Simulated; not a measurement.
# Ce4O4Cd2La4, r2SCAN: a self-consistent calculation at fixed positions

Program: an electronic-structure code (development build), plane waves with its own PAW datasets. The cell is a known structure type with other elements put in, then strained and with its atoms displaced. It was generated, and needn't be a real material.

## Input

Lengths are in Å, energies in eV and positions fractional. Keys for the starting density, mixing and convergence are left out.

```yaml
crystal:
  lattice:
    - [4.282562, 0.193271, -0.142691]
    - [0.193271, 4.181968, -0.054466]
    - [-0.656431, -0.250563, 19.599484]
  atoms:
    - { symbol: Ce, position: [0.500763, 0.97128, 0.184699] }
    - { symbol: Ce, position: [0.479195, 0.990087, 0.685834] }
    - { symbol: Ce, position: [0.007247, 0.488325, 0.326848] }
    - { symbol: Ce, position: [0.974297, 0.501941, 0.820737] }
    - { symbol: O, position: [0.002176, 0.014899, 0.240891] }
    - { symbol: O, position: [0.493208, 0.503738, 0.751066] }
    - { symbol: O, position: [0.492778, 0.532694, 0.246992] }
    - { symbol: O, position: [0.012758, 0.003421, 0.745751] }
    - { symbol: Cd, position: [0.016851, 0.997997, 0.9987] }
    - { symbol: Cd, position: [0.53335, 0.48882, 0.49903] }
    - { symbol: La, position: [0.017695, 0.495056, 0.594582] }
    - { symbol: La, position: [0.997219, 0.52091, 0.095799] }
    - { symbol: La, position: [0.471701, 0.984919, 0.909948] }
    - { symbol: La, position: [0.577085, 0.988138, 0.412642] }
kpoints:
  mp_grid: { grid: [4, 4, 1], shift: [0.5, 0.5, 0.5] }
magnetization:
  spin_polarized: false
scf:
  occupations: { method: fermi_dirac, width: 0.0337 }
  lower_state_search: standard
hamiltonian:
  pseudopotentials: { kind: paw }
  xc: r2scan
basis:
  ecutwfc: 500
```

## Result

- Free energy: -70231.6422 eV per cell, -5016.5459 eV per atom (its zero depends on the PAW datasets)
- Energy extrapolated to zero smearing: -70231.5880 eV per cell
- Valence electrons: 156
- k-points at the start of the run: 8
- Spin: not polarised

Electrons near each atom are the smooth valence density's integral over a sphere (radii in Å: Ce 1.40, O 0.95, Cd 1.40, La 1.40). The spheres may overlap, only waves up to 11 Å⁻¹ are summed, and the values aren't ionic charges.

| Atom | Electrons |
|---|---|
| Ce 1 | 9.41 |
| Ce 2 | 9.36 |
| Ce 3 | 9.29 |
| Ce 4 | 9.32 |
| O 5 | 5.61 |
| O 6 | 5.63 |
| O 7 | 5.62 |
| O 8 | 5.62 |
| Cd 9 | 19.11 |
| Cd 10 | 19.15 |
| La 11 | 8.36 |
| La 12 | 8.35 |
| La 13 | 8.39 |
| La 14 | 8.44 |

Long-wave Fourier components of the smooth valence density, as its integral over the cell times exp(-iG·r), in electrons:

| h k l | d, Å | Re | Im |
|---|---|---|---|
| 0 0 1 | 19.563 | -0.14 | 0.36 |
| 0 0 2 | 9.782 | 3.19 | 0.38 |
| 0 0 3 | 6.521 | -1.45 | -1.21 |
| 0 0 4 | 4.891 | 30.9 | 5.29 |
| 1 0 0 | 4.262 | 0.87 | 1.93 |
| 1 0 -1 | 4.222 | 28.6 | -6.66 |
| 0 1 0 | 4.168 | 0.11 | 2.55 |
| 1 0 1 | 4.109 | 33.2 | -6.81 |
| 0 1 -1 | 4.095 | 30.9 | 2.62 |
| 0 1 1 | 4.059 | 33.3 | 3.01 |
| 1 0 -2 | 4.004 | 4.31 | 4.18 |
| 0 0 5 | 3.913 | 2.02 | 1.18 |
| 0 1 -2 | 3.864 | -1.39 | -1.99 |
| 1 0 2 | 3.817 | -2.20 | 2.31 |

This state isn't known to be the ground state.
